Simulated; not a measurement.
# Br4Si2H8C2, r2SCAN: a self-consistent calculation at fixed positions

Program: an electronic-structure code (development build), plane waves with its own PAW datasets. The cell is a known structure type with other elements put in, at an estimated volume. It was generated, and needn't be a real material.

## Input

Lengths are in Å, energies in eV and positions fractional. Keys for the starting density, mixing and convergence are left out.

```yaml
crystal:
  lattice:
    - [6.093027, 0.0, 0.0]
    - [-2.939254, 5.870578, 0.0]
    - [-0.886123, -2.705543, 7.866893]
  atoms:
    - { symbol: Br, position: [0.96486, 0.8448, 0.16215] }
    - { symbol: Br, position: [0.03514, 0.1552, 0.83785] }
    - { symbol: Br, position: [0.46946, 0.67963, 0.34287] }
    - { symbol: Br, position: [0.53054, 0.32037, 0.65713] }
    - { symbol: Si, position: [0.78179, 0.62852, 0.30722] }
    - { symbol: Si, position: [0.21821, 0.37148, 0.69278] }
    - { symbol: H, position: [0.944, 0.72, 0.464] }
    - { symbol: H, position: [0.056, 0.28, 0.536] }
    - { symbol: C, position: [0.6746, 0.3026, 0.1909] }
    - { symbol: C, position: [0.3254, 0.6974, 0.8091] }
    - { symbol: H, position: [0.548686, 0.243253, 0.064647] }
    - { symbol: H, position: [0.451314, 0.756747, 0.935353] }
    - { symbol: H, position: [0.572351, 0.192537, 0.266917] }
    - { symbol: H, position: [0.427649, 0.807463, 0.733083] }
    - { symbol: H, position: [0.840411, 0.284307, 0.166392] }
    - { symbol: H, position: [0.159589, 0.715693, 0.833608] }
kpoints:
  mp_grid: { grid: [4, 3, 3], shift: [0.5, 0.0, 0.0] }
magnetization:
  spin_polarized: false
scf:
  occupations: { method: fermi_dirac }
  lower_state_search: "off"
hamiltonian:
  pseudopotentials: { kind: paw }
  xc: r2scan
basis:
  ecutwfc: 500
```

## Result

- Free energy: -13086.7636 eV per cell, -817.9227 eV per atom (its zero depends on the PAW datasets)
- Energy extrapolated to zero smearing: -13086.7636 eV per cell
- Valence electrons: 52
- k-points at the start of the run: 18
- Spin: not polarised

Electrons near each atom are the smooth valence density's integral over a sphere (radii in Å: Br 1.40, Si 1.40, H 0.66, C 1.06). The spheres may overlap, only waves up to 11 Å⁻¹ are summed, and the values aren't ionic charges.

| Atom | Electrons |
|---|---|
| Br 1 | 6.26 |
| Br 2 | 6.26 |
| Br 3 | 6.26 |
| Br 4 | 6.26 |
| Si 5 | 4.45 |
| Si 6 | 4.45 |
| H 7 | 0.81 |
| H 8 | 0.81 |
| C 9 | 4.48 |
| C 10 | 4.48 |
| H 11 | 0.85 |
| H 12 | 0.85 |
| H 13 | 0.85 |
| H 14 | 0.85 |
| H 15 | 0.85 |
| H 16 | 0.85 |

Long-wave Fourier components of the smooth valence density, as its integral over the cell times exp(-iG·r), in electrons:

| h k l | d, Å | Re | Im |
|---|---|---|---|
| 0 0 1 | 7.867 | 0.69 | 0.00 |
| 0 1 0 | 5.551 | -4.47 | 0.00 |
| 0 1 -1 | 5.446 | -3.48 | 0.00 |
| 1 -1 0 | 5.357 | 5.40 | 0.00 |
| 1 0 0 | 5.280 | -2.77 | 0.00 |
| 1 0 -1 | 4.991 | -5.74 | 0.00 |
| 1 -1 1 | 4.564 | -8.80 | 0.00 |
| 1 -1 -1 | 4.303 | 5.17 | 0.00 |
| 0 1 1 | 3.968 | 11.1 | 0.00 |
| 1 0 1 | 3.955 | 15.9 | 0.00 |
| 0 0 2 | 3.933 | -13.9 | 0.00 |
| 0 1 -2 | 3.855 | 10.7 | 0.00 |
| 1 0 -2 | 3.610 | -2.90 | 0.00 |
| 1 1 -1 | 3.312 | 1.76 | 0.00 |

This state isn't known to be the ground state.
